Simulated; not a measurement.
# SO4Zn, r2SCAN: a self-consistent calculation at fixed positions

Program: an electronic-structure code (development build), plane waves with its own PAW datasets. The cell matches entry 1539120 of the Crystallography Open Database, at 0.978 times its volume per atom.

## Input

Lengths are in Å, energies in eV and positions fractional. Keys for the starting density, mixing and convergence are left out.

```yaml
crystal:
  lattice:
    - [0.0, 3.561434, 3.561434]
    - [3.561434, 0.0, 3.561434]
    - [3.561434, 3.561434, 0.0]
  atoms:
    - { symbol: S, position: [0.0, 0.0, 0.0] }
    - { symbol: O, position: [0.88, 0.88, 0.88] }
    - { symbol: O, position: [0.88, 0.88, 0.36] }
    - { symbol: O, position: [0.36, 0.88, 0.88] }
    - { symbol: O, position: [0.88, 0.36, 0.88] }
    - { symbol: Zn, position: [0.75, 0.75, 0.75] }
kpoints:
  mp_grid: { grid: [5, 5, 5], shift: [0.0, 0.0, 0.0] }
magnetization:
  spin_polarized: false
scf:
  occupations: { method: fermi_dirac }
  lower_state_search: "off"
hamiltonian:
  pseudopotentials: { kind: paw }
  xc: r2scan
basis:
  ecutwfc: 500
```

## Result

- Free energy: -6499.6008 eV per cell, -1083.2668 eV per atom (its zero depends on the PAW datasets)
- Energy extrapolated to zero smearing: -6499.6008 eV per cell
- Valence electrons: 42
- k-points at the start of the run: 10
- Spin: not polarised

Electrons near each atom are the smooth valence density's integral over a sphere (radii in Å: S 1.32, O 0.95, Zn 1.40). The spheres may overlap, only waves up to 11 Å⁻¹ are summed, and the values aren't ionic charges.

| Atom | Electrons |
|---|---|
| S 1 | 10.10 |
| O 2 | 6.18 |
| O 3 | 6.18 |
| O 4 | 6.18 |
| O 5 | 6.18 |
| Zn 6 | 15.73 |

Long-wave Fourier components of the smooth valence density, as the integral over the cell of the density times exp(-iG·r), in electrons:

| h k l | d, Å | Re | Im |
|---|---|---|---|
| 0 1 0 | 4.112 | 11.4 | 16.3 |
| 1 0 0 | 4.112 | 11.4 | 16.3 |
| 0 0 1 | 4.112 | 11.4 | 16.3 |
| 1 1 1 | 4.112 | 11.4 | -16.3 |
| 1 1 0 | 3.561 | -4.97 | 0.00 |
| 0 1 1 | 3.561 | -4.97 | 0.00 |
| 1 0 1 | 3.561 | -4.97 | 0.00 |
| 1 -1 0 | 2.518 | 9.11 | 0.00 |
| 0 1 -1 | 2.518 | 9.11 | 0.00 |
| 1 0 -1 | 2.518 | 9.11 | 0.00 |
| 1 2 1 | 2.518 | 9.11 | 0.00 |
| 2 1 1 | 2.518 | 9.11 | 0.00 |
| 1 1 2 | 2.518 | 9.11 | 0.00 |
| 0 2 1 | 2.148 | -3.61 | -1.92 |

This state isn't known to be the ground state.
